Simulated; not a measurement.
# S7P2Hg2, a composed functional: a self-consistent calculation at fixed positions

Program: an electronic-structure code (development build), plane waves with its own PAW datasets. The cell is a slab in vacuum. It was generated, and needn't be a real material.

## Input

Lengths are in Å, energies in eV and positions fractional. Keys for the starting density, mixing and convergence are left out.

```yaml
crystal:
  lattice:
    - [5.837189, 0.0, 0.0]
    - [-2.650993, 10.791836, 0.0]
    - [0.0, 0.0, 13.834042]
  atoms:
    - { symbol: S, position: [0.100738, 0.460958, 0.258525] }
    - { symbol: S, position: [0.911971, 0.07639, 0.145763] }
    - { symbol: S, position: [0.784762, 0.55276, 0.127634] }
    - { symbol: S, position: [0.193218, 0.334174, 0.019434] }
    - { symbol: P, position: [0.963831, 0.694942, 0.029215] }
    - { symbol: P, position: [0.174761, 0.197687, 0.117609] }
    - { symbol: Hg, position: [0.433298, 0.59482, 0.179457] }
    - { symbol: Hg, position: [0.060374, 0.921046, 0.257004] }
    - { symbol: S, position: [0.289243, 0.774683, 0.095197] }
    - { symbol: S, position: [0.401001, 0.078008, 0.021149] }
    - { symbol: S, position: [0.465374, 0.276084, 0.218064] }
kpoints:
  mp_grid: { grid: [3, 2, 1], shift: [0.5, 0.0, 0.0] }
magnetization:
  spin_polarized: false
scf:
  occupations: { method: fermi_dirac, width: 0.0186 }
  lower_state_search: "off"
hamiltonian:
  pseudopotentials: { kind: paw }
  xc:
    exchange: { pbe: { weight: 1.0, kappa: 1.226, mu: 0.104 } }
    correlation: lyp
basis:
  ecutwfc: 420
```

## Result

- Free energy: -34833.6321 eV per cell, -3166.6938 eV per atom (its zero depends on the PAW datasets)
- Energy extrapolated to zero smearing: -34833.6209 eV per cell
- Valence electrons: 92
- k-points at the start of the run: 4
- Spin: not polarised

Electrons near each atom are the smooth valence density's integral over a sphere (radii in Å: S 1.32, P 1.39, Hg 1.40). The spheres may overlap, only waves up to 11 Å⁻¹ are summed, and the values aren't ionic charges.

| Atom | Electrons |
|---|---|
| S 1 | 4.96 |
| S 2 | 5.58 |
| S 3 | 5.30 |
| S 4 | 5.24 |
| P 5 | 4.44 |
| P 6 | 5.45 |
| Hg 7 | 18.65 |
| Hg 8 | 18.46 |
| S 9 | 5.23 |
| S 10 | 4.88 |
| S 11 | 5.04 |

Long-wave Fourier components of the smooth valence density, as its integral over the cell times exp(-iG·r), in electrons:

| h k l | d, Å | Re | Im |
|---|---|---|---|
| 0 0 1 | 13.834 | 40.2 | -65.8 |
| 0 1 0 | 10.792 | -2.75 | 9.99 |
| 0 1 1 | 8.509 | 5.65 | 3.03 |
| 0 1 -1 | 8.509 | -16.6 | -1.18 |
| 0 0 2 | 6.917 | -24.7 | -36.5 |
| 0 1 2 | 5.824 | 4.28 | 0.80 |
| 0 1 -2 | 5.824 | -5.91 | -20.7 |
| 1 0 0 | 5.669 | 6.42 | -24.4 |
| 1 -1 0 | 5.598 | 21.0 | -3.31 |
| 0 2 0 | 5.396 | 11.9 | -7.21 |
| 1 0 1 | 5.245 | -20.3 | -15.8 |
| 1 0 -1 | 5.245 | 12.5 | -4.41 |
| 1 -1 1 | 5.189 | 3.71 | -17.7 |
| 1 -1 -1 | 5.189 | 5.84 | 21.1 |

This state isn't known to be the ground state.
